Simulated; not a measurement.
# Pd2Si2Nd, a composed functional: a self-consistent calculation at fixed positions

Program: an electronic-structure code (development build), plane waves with its own PAW datasets. The cell is a known structure type with other elements put in, then strained and with its atoms displaced. It was generated, and needn't be a real material.

## Input

Lengths are in Å, energies in eV and positions fractional. Keys for the starting density, mixing and convergence are left out.

```yaml
crystal:
  lattice:
    - [-0.012738, 4.236076, -0.007749]
    - [3.99503, -0.012738, 0.053519]
    - [1.929317, 2.120621, -4.851862]
  atoms:
    - { symbol: Pd, position: [0.760044, 0.301558, 0.484924] }
    - { symbol: Pd, position: [0.238604, 0.733874, 0.482151] }
    - { symbol: Si, position: [0.387394, 0.376803, 0.292775] }
    - { symbol: Si, position: [0.616654, 0.57958, 0.734575] }
    - { symbol: Nd, position: [0.005101, 0.986881, 0.956922] }
kpoints:
  mp_grid: { grid: [5, 5, 4], shift: [0.5, 0.5, 0.0] }
magnetization:
  spin_polarized: false
scf:
  occupations: { method: fermi_dirac }
  lower_state_search: "off"
hamiltonian:
  pseudopotentials: { kind: paw }
  xc: { exchange: pbe, correlation: vwn5 }
basis:
  ecutwfc: 420
```

## Result

- Free energy: -22749.4756 eV per cell, -4549.8951 eV per atom (its zero depends on the PAW datasets)
- Energy extrapolated to zero smearing: -22749.2108 eV per cell
- Valence electrons: 58
- k-points at the start of the run: 51
- Spin: not polarised

Electrons near each atom are the smooth valence density's integral over a sphere (radii in Å: Pd 1.40, Si 1.40, Nd 1.40). The spheres may overlap, only waves up to 11 Å⁻¹ are summed, and the values aren't ionic charges.

| Atom | Electrons |
|---|---|
| Pd 1 | 18.06 |
| Pd 2 | 17.99 |
| Si 3 | 4.51 |
| Si 4 | 4.31 |
| Nd 5 | 11.63 |

Long-wave Fourier components of the smooth valence density, as its integral over the cell times exp(-iG·r), in electrons:

| h k l | d, Å | Re | Im |
|---|---|---|---|
| 0 0 1 | 4.873 | -21.2 | -0.31 |
| 1 0 1 | 3.890 | 4.31 | 2.03 |
| 1 0 0 | 3.880 | 7.53 | -0.23 |
| 0 1 0 | 3.730 | -0.31 | 0.94 |
| 0 1 1 | 3.662 | 12.1 | 2.72 |
| 1 -1 0 | 2.915 | -14.2 | -3.68 |
| 1 1 1 | 2.897 | -14.0 | 2.12 |
| 1 0 2 | 2.582 | 7.59 | 2.72 |
| 1 0 -1 | 2.574 | 4.91 | -1.39 |
| 0 1 -1 | 2.553 | 10.0 | -1.63 |
| 1 -1 1 | 2.526 | 24.2 | 5.14 |
| 1 1 0 | 2.509 | 24.2 | -1.75 |
| 0 1 2 | 2.489 | 0.61 | 2.44 |
| 1 -1 -1 | 2.478 | 23.6 | -1.57 |

This state isn't known to be the ground state.
